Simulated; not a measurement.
# Lu2Co4, r2SCAN: a self-consistent calculation at fixed positions

Program: an electronic-structure code (development build), plane waves with its own PAW datasets. The cell is strained, with displaced atoms. It was generated, and needn't be a real material.

## Input

Lengths are in Å, energies in eV and positions fractional. Keys for the starting density, mixing and convergence are left out.

```yaml
crystal:
  lattice:
    - [-0.06711, 3.643071, 3.631783]
    - [3.649589, -0.036976, 3.60165]
    - [3.61947, 3.582817, -0.006856]
  atoms:
    - { symbol: Lu, position: [0.983477, 0.004255, 0.033679] }
    - { symbol: Lu, position: [0.238338, 0.261686, 0.259256] }
    - { symbol: Co, position: [0.599009, 0.584899, 0.661278] }
    - { symbol: Co, position: [0.153857, 0.631338, 0.614349] }
    - { symbol: Co, position: [0.617125, 0.631815, 0.115844] }
    - { symbol: Co, position: [0.666315, 0.074174, 0.653241] }
kpoints:
  mp_grid: { grid: [4, 4, 4], shift: [0.0, 0.0, 0.5] }
magnetization:
  spin_polarized: false
scf:
  occupations: { method: fermi_dirac }
  lower_state_search: "off"
hamiltonian:
  pseudopotentials: { kind: paw }
  xc: r2scan
basis:
  ecutwfc: 500
```

## Result

- Free energy: -50013.0190 eV per cell, -8335.5032 eV per atom (its zero depends on the PAW datasets)
- Energy extrapolated to zero smearing: -50012.8662 eV per cell
- Valence electrons: 118
- k-points at the start of the run: 32
- Spin: not polarised

Electrons near each atom are the smooth valence density's integral over a sphere (radii in Å: Lu 1.40, Co 1.39). The spheres may overlap, only waves up to 11 Å⁻¹ are summed, and the values aren't ionic charges.

| Atom | Electrons |
|---|---|
| Lu 1 | 22.95 |
| Lu 2 | 22.96 |
| Co 3 | 16.70 |
| Co 4 | 16.69 |
| Co 5 | 16.71 |
| Co 6 | 16.69 |

Long-wave Fourier components of the smooth valence density, as the integral over the cell of the density times exp(-iG·r), in electrons:

| h k l | d, Å | Re | Im |
|---|---|---|---|
| 1 0 0 | 4.263 | 0.02 | 0.75 |
| 0 1 0 | 4.216 | -0.49 | 1.50 |
| 0 0 1 | 4.170 | 2.50 | -0.28 |
| 1 1 1 | 4.160 | -3.33 | 0.97 |
| 0 1 1 | 3.667 | -1.84 | -2.14 |
| 1 0 1 | 3.630 | -6.76 | -1.17 |
| 1 1 0 | 3.620 | 7.83 | 2.29 |
| 1 -1 0 | 2.615 | 33.0 | 12.4 |
| 1 0 -1 | 2.589 | 29.7 | 13.3 |
| 2 1 1 | 2.571 | 31.5 | -3.36 |
| 1 2 1 | 2.563 | 31.7 | -13.7 |
| 0 1 -1 | 2.555 | 30.7 | 2.35 |
| 1 1 2 | 2.546 | 29.3 | -12.3 |
| 1 -1 -1 | 2.230 | 29.6 | 27.2 |

This state isn't known to be the ground state. Spin polarisation was switched off, and a magnetic state may lie much lower.
